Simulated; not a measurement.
# Si2Mo, a composed functional: a self-consistent calculation at fixed positions

Program: an electronic-structure code (development build), plane waves with its own PAW datasets. The cell is a known structure type with other elements put in, then strained and with its atoms displaced. It was generated, and needn't be a real material.

## Input

Lengths are in Å, energies in eV and positions fractional. Keys for the starting density, mixing and convergence are left out.

```yaml
crystal:
  lattice:
    - [3.599657, -0.034968, -0.060396]
    - [-1.830111, 3.119029, 0.04525]
    - [-0.063771, 0.018352, 3.744808]
  atoms:
    - { symbol: Si, position: [0.386403, 0.744039, 0.516822], spin: 0.0 }
    - { symbol: Si, position: [0.740763, 0.36209, 0.502265], spin: 0.0 }
    - { symbol: Mo, position: [0.041251, 0.002967, 0.988154], spin: 2.0 }
kpoints:
  mp_grid: { grid: [6, 6, 5], shift: [0, 0, 0] }
magnetization:
  spin_polarized: true
scf:
  occupations: { method: fermi_dirac, width: 0.0286 }
hamiltonian:
  pseudopotentials: { kind: paw }
  xc: { preset: r2scan0, exx: 0.395 }
basis:
  ecutwfc: 500
```

## Result

- Free energy: -6239.3628 eV per cell, -2079.7876 eV per atom (its zero depends on the PAW datasets)
- Energy extrapolated to zero smearing: -6239.3627 eV per cell
- Valence electrons: 22
- k-points at the start of the run: 92
- Spin: collinear
- Total spin moment of the cell: about 2.1 μB

Electrons near each atom are the smooth valence density's integral over a sphere (radii in Å: Si 1.40, Mo 1.40). The spheres may overlap, only waves up to 11 Å⁻¹ are summed, and the values aren't ionic charges. The spin moments are the program's own, from other spheres that don't overlap.

| Atom | Electrons | Spin moment, μB |
|---|---|---|
| Si 1 | 4.54 | -0.01 |
| Si 2 | 4.51 | -0.01 |
| Mo 3 | 12.67 | 1.87 |

Long-wave Fourier components of the smooth valence density, as its integral over the cell times exp(-iG·r), in electrons:

| h k l | d, Å | Re | Im |
|---|---|---|---|
| 0 0 1 | 3.743 | 5.74 | 0.95 |
| 1 -1 0 | 3.138 | 6.09 | -1.85 |
| 0 1 0 | 3.101 | 7.23 | 0.20 |
| 1 0 0 | 3.086 | 6.75 | -1.61 |
| 1 -1 -1 | 2.446 | 6.53 | -1.90 |
| 1 0 -1 | 2.410 | 5.91 | -2.06 |
| 0 1 1 | 2.399 | 6.06 | 0.28 |
| 0 1 -1 | 2.377 | 6.03 | -0.62 |
| 1 -1 1 | 2.365 | 6.25 | -1.02 |
| 1 0 1 | 2.353 | 5.91 | -1.18 |
| 0 0 2 | 1.871 | 3.78 | 0.56 |
| 1 -2 0 | 1.808 | 3.18 | -0.86 |
| 2 -1 0 | 1.799 | 2.84 | -1.54 |
| 1 1 0 | 1.778 | 2.94 | -0.63 |

A later search on this cell and these settings reached a state 1.7 meV per atom lower, so the state above isn't the ground state.
